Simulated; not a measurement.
# SnVO3, LDA with spin-orbit coupling: a self-consistent calculation at fixed positions

Program: an electronic-structure code (development build), plane waves with its own PAW datasets. The cell is a known structure type with other elements put in, then strained and with its atoms displaced. It was generated, and needn't be a real material.

## Input

Lengths are in Å, energies in eV and positions fractional. Keys for the starting density, mixing and convergence are left out.

```yaml
crystal:
  lattice:
    - [3.82331, 0.058508, -0.001399]
    - [0.058508, 3.758528, -0.027483]
    - [-0.001399, -0.027483, 3.836162]
  atoms:
    - { symbol: Sn, position: [0.998757, 0.002059, 0.981553] }
    - { symbol: V, position: [0.515842, 0.489117, 0.485717], spin: 2, spin_axis: [-0.77497, 0.61868, -0.12901] }
    - { symbol: O, position: [0.99439, 0.515521, 0.499036] }
    - { symbol: O, position: [0.492969, 0.987077, 0.478804] }
    - { symbol: O, position: [0.494175, 0.48307, 0.9916] }
kpoints:
  mp_grid: { grid: [5, 5, 5], shift: [0.5, 0.5, 0.0] }
magnetization:
  noncollinear: true
  spin_orbit: true
scf:
  occupations: { method: methfessel_paxton, width: 0.1489 }
hamiltonian:
  pseudopotentials: { kind: paw_fr }
  xc: lda
basis:
  ecutwfc: 420
```

## Result

- Free energy: -10409.7017 eV per cell, -2081.9403 eV per atom (its zero depends on the PAW datasets)
- Energy extrapolated to zero smearing: -10409.7021 eV per cell
- Valence electrons: 45
- k-points at the start of the run: 125
- Spin: spinor wavefunctions
- Total spin moment of the cell: about (0.2, -0.1, 0.1) μB

Electrons near each atom are the smooth valence density's integral over a sphere (radii in Å: Sn 1.40, V 1.40, O 0.95). The spheres may overlap, only waves up to 11 Å⁻¹ are summed, and the values aren't ionic charges. The spin moments are the program's own, under a smooth weight round each atom that overlaps its neighbours', so an atom can show some of a neighbour's spin and they needn't add up to the total.

| Atom | Electrons | Spin moment (x, y, z), μB |
|---|---|---|
| Sn 1 | 11.98 | 0.00, 0.00, 0.00 |
| V 2 | 13.76 | 0.17, -0.12, 0.06 |
| O 3 | 5.69 | 0.01, -0.01, 0.01 |
| O 4 | 5.70 | 0.02, -0.01, 0.01 |
| O 5 | 5.68 | 0.04, -0.03, 0.01 |

Long-wave Fourier components of the smooth valence density, as its integral over the cell times exp(-iG·r), in electrons:

| h k l | d, Å | Re | Im |
|---|---|---|---|
| 0 0 1 | 3.836 | -4.90 | -0.18 |
| 1 0 0 | 3.822 | -4.88 | 0.80 |
| 0 1 0 | 3.757 | -4.84 | -0.41 |
| 1 1 0 | 2.721 | 10.9 | 0.04 |
| 1 0 -1 | 2.708 | 10.7 | -2.66 |
| 1 0 1 | 2.707 | 10.7 | 1.02 |
| 0 1 -1 | 2.704 | 10.8 | -1.54 |
| 0 1 1 | 2.665 | 10.7 | 0.04 |
| 1 -1 0 | 2.639 | 10.5 | -1.78 |
| 1 1 -1 | 2.231 | 9.99 | 0.11 |
| 1 1 1 | 2.208 | 9.67 | 1.64 |
| 1 -1 1 | 2.184 | 9.65 | 2.02 |
| 1 -1 -1 | 2.164 | 9.70 | 0.49 |
| 0 0 2 | 1.918 | 18.5 | 3.16 |

This state isn't known to be the ground state.
